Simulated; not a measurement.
# B2Pt6Na2, PBE: a self-consistent calculation at fixed positions

Program: an electronic-structure code (development build), plane waves with its own PAW datasets. The cell matches entry 1511249 of the Crystallography Open Database, at 0.979 times its volume per atom.

## Input

Lengths are in Å, energies in eV and positions fractional. Keys for the starting density, mixing and convergence are left out.

```yaml
crystal:
  lattice:
    - [2.754057, 4.770163, 0.0]
    - [-2.754057, 4.770163, 0.0]
    - [0.0, 0.0, 5.465415]
  atoms:
    - { symbol: B, position: [0.3333, 0.3334, 0.5] }
    - { symbol: B, position: [0.6666, 0.6667, 0.5] }
    - { symbol: Pt, position: [0.5, 0.5, 0.2422] }
    - { symbol: Pt, position: [0.5, 0.0, 0.2422] }
    - { symbol: Pt, position: [0.0, 0.5, 0.2422] }
    - { symbol: Pt, position: [0.0, 0.5, 0.7578] }
    - { symbol: Pt, position: [0.5, 0.0, 0.7578] }
    - { symbol: Pt, position: [0.5, 0.5, 0.7578] }
    - { symbol: Na, position: [0.0, 0.0, 0.0] }
    - { symbol: Na, position: [0.0, 0.0, 0.5] }
kpoints:
  mp_grid: { grid: [4, 4, 4], shift: [0.0, 0.0, 0.0] }
magnetization:
  spin_polarized: false
scf:
  occupations: { method: fermi_dirac }
  lower_state_search: "off"
hamiltonian:
  pseudopotentials: { kind: paw }
  xc: pbe
basis:
  ecutwfc: 420
```

## Result

- Free energy: -78427.2426 eV per cell, -7842.7243 eV per atom (its zero depends on the PAW datasets)
- Energy extrapolated to zero smearing: -78427.2239 eV per cell
- Valence electrons: 132
- k-points at the start of the run: 21
- Spin: not polarised

Electrons near each atom are the smooth valence density's integral over a sphere (radii in Å: B 1.15, Pt 1.40, Na 1.40). The spheres may overlap, only waves up to 11 Å⁻¹ are summed, and the values aren't ionic charges.

| Atom | Electrons |
|---|---|
| B 1 | 3.48 |
| B 2 | 3.48 |
| Pt 3 | 17.25 |
| Pt 4 | 17.25 |
| Pt 5 | 17.25 |
| Pt 6 | 17.25 |
| Pt 7 | 17.25 |
| Pt 8 | 17.25 |
| Na 9 | 8.48 |
| Na 10 | 8.44 |

Long-wave Fourier components of the smooth valence density, as its integral over the cell times exp(-iG·r), in electrons:

| h k l | d, Å | Re | Im |
|---|---|---|---|
| 0 0 1 | 5.465 | -0.17 | 0.00 |
| 0 1 0 | 4.770 | -15.8 | 0.00 |
| 1 0 0 | 4.770 | -15.8 | 0.00 |
| 1 1 0 | 4.770 | -15.8 | 0.00 |
| 0 1 1 | 3.594 | 0.54 | 0.00 |
| 0 1 -1 | 3.594 | 0.54 | 0.00 |
| 1 0 1 | 3.594 | 0.54 | 0.00 |
| 1 0 -1 | 3.594 | 0.54 | 0.00 |
| 1 1 1 | 3.594 | 0.54 | 0.00 |
| 1 1 -1 | 3.594 | 0.54 | 0.00 |
| 1 -1 0 | 2.754 | -5.03 | 0.00 |
| 1 2 0 | 2.754 | -5.03 | 0.00 |
| 2 1 0 | 2.754 | -5.03 | 0.00 |
| 0 0 2 | 2.733 | -43.7 | 0.00 |

This state isn't known to be the ground state.
